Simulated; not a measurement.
# C2ONH7, revPBE: a self-consistent calculation at fixed positions

Program: an electronic-structure code (development build), plane waves with its own PAW datasets. The system is an isolated atom, molecule or cluster in a periodic box.

## Input

Lengths are in Å, energies in eV and positions fractional. Keys for the starting density, mixing and convergence are left out.

```yaml
crystal:
  lattice:
    - [13.64073, 0.0, 0.0]
    - [0.0, 14.038989, 0.0]
    - [0.0, 0.0, 14.826239]
  atoms:
    - { symbol: C, position: [0.463515601, 0.53700339, 0.537921] }
    - { symbol: O, position: [0.485113962, 0.614205915, 0.597912512] }
    - { symbol: "N", position: [0.544218895, 0.525828614, 0.475301876] }
    - { symbol: C, position: [0.514009331, 0.445041104, 0.41421451] }
    - { symbol: H, position: [0.397057857, 0.552842613, 0.503170996] }
    - { symbol: H, position: [0.456177244, 0.475002413, 0.57575354] }
    - { symbol: H, position: [0.542177934, 0.592026786, 0.634690978] }
    - { symbol: H, position: [0.602942143, 0.502915661, 0.509336798] }
    - { symbol: H, position: [0.570631975, 0.433877827, 0.365309022] }
    - { symbol: H, position: [0.444036201, 0.462119454, 0.38457655] }
    - { symbol: H, position: [0.50616352, 0.385794085, 0.455683318] }
kpoints:
  mp_grid: { grid: [1, 1, 1], shift: [0.0, 0.0, 0.0] }
magnetization:
  spin_polarized: false
scf:
  occupations: { method: fermi_dirac, width: 0.019 }
  lower_state_search: "off"
hamiltonian:
  pseudopotentials: { kind: paw }
  xc: revpbe
basis:
  ecutwfc: 420
```

## Result

- Free energy: -1569.6993 eV per cell, -142.6999 eV per atom (its zero depends on the PAW datasets)
- Energy extrapolated to zero smearing: -1569.6993 eV per cell
- Valence electrons: 26
- k-points at the start of the run: 1
- Spin: not polarised

Electrons near each atom are the smooth valence density's integral over a sphere (radii in Å: C 1.06, O 0.95, N 1.02, H 0.66). The spheres may overlap, only waves up to 11 Å⁻¹ are summed, and the values aren't ionic charges.

| Atom | Electrons |
|---|---|
| C 1 | 4.96 |
| O 2 | 5.92 |
| N 3 | 5.48 |
| C 4 | 4.73 |
| H 5 | 0.92 |
| H 6 | 0.97 |
| H 7 | 0.98 |
| H 8 | 1.02 |
| H 9 | 0.91 |
| H 10 | 0.90 |
| H 11 | 0.96 |

Long-wave Fourier components of the smooth valence density, as its integral over the cell times exp(-iG·r), in electrons:

| h k l | d, Å | Re | Im |
|---|---|---|---|
| 0 0 1 | 14.826 | -22.7 | 1.15 |
| 0 1 0 | 14.039 | -22.9 | 3.90 |
| 1 0 0 | 13.641 | -24.5 | 0.30 |
| 0 1 1 | 10.194 | 16.2 | -3.73 |
| 0 1 -1 | 10.194 | 24.0 | -2.92 |
| 1 0 1 | 10.038 | 22.4 | -1.48 |
| 1 0 -1 | 10.038 | 20.3 | 0.90 |
| 1 1 0 | 9.783 | 22.1 | -4.12 |
| 1 -1 0 | 9.783 | 21.0 | 3.35 |
| 1 1 1 | 8.166 | -16.5 | 4.09 |
| 1 1 -1 | 8.166 | -22.3 | 2.97 |
| 1 -1 1 | 8.166 | -23.1 | -2.44 |
| 1 -1 -1 | 8.166 | -13.8 | -3.16 |
| 0 0 2 | 7.413 | 14.4 | -1.80 |

This state isn't known to be the ground state.
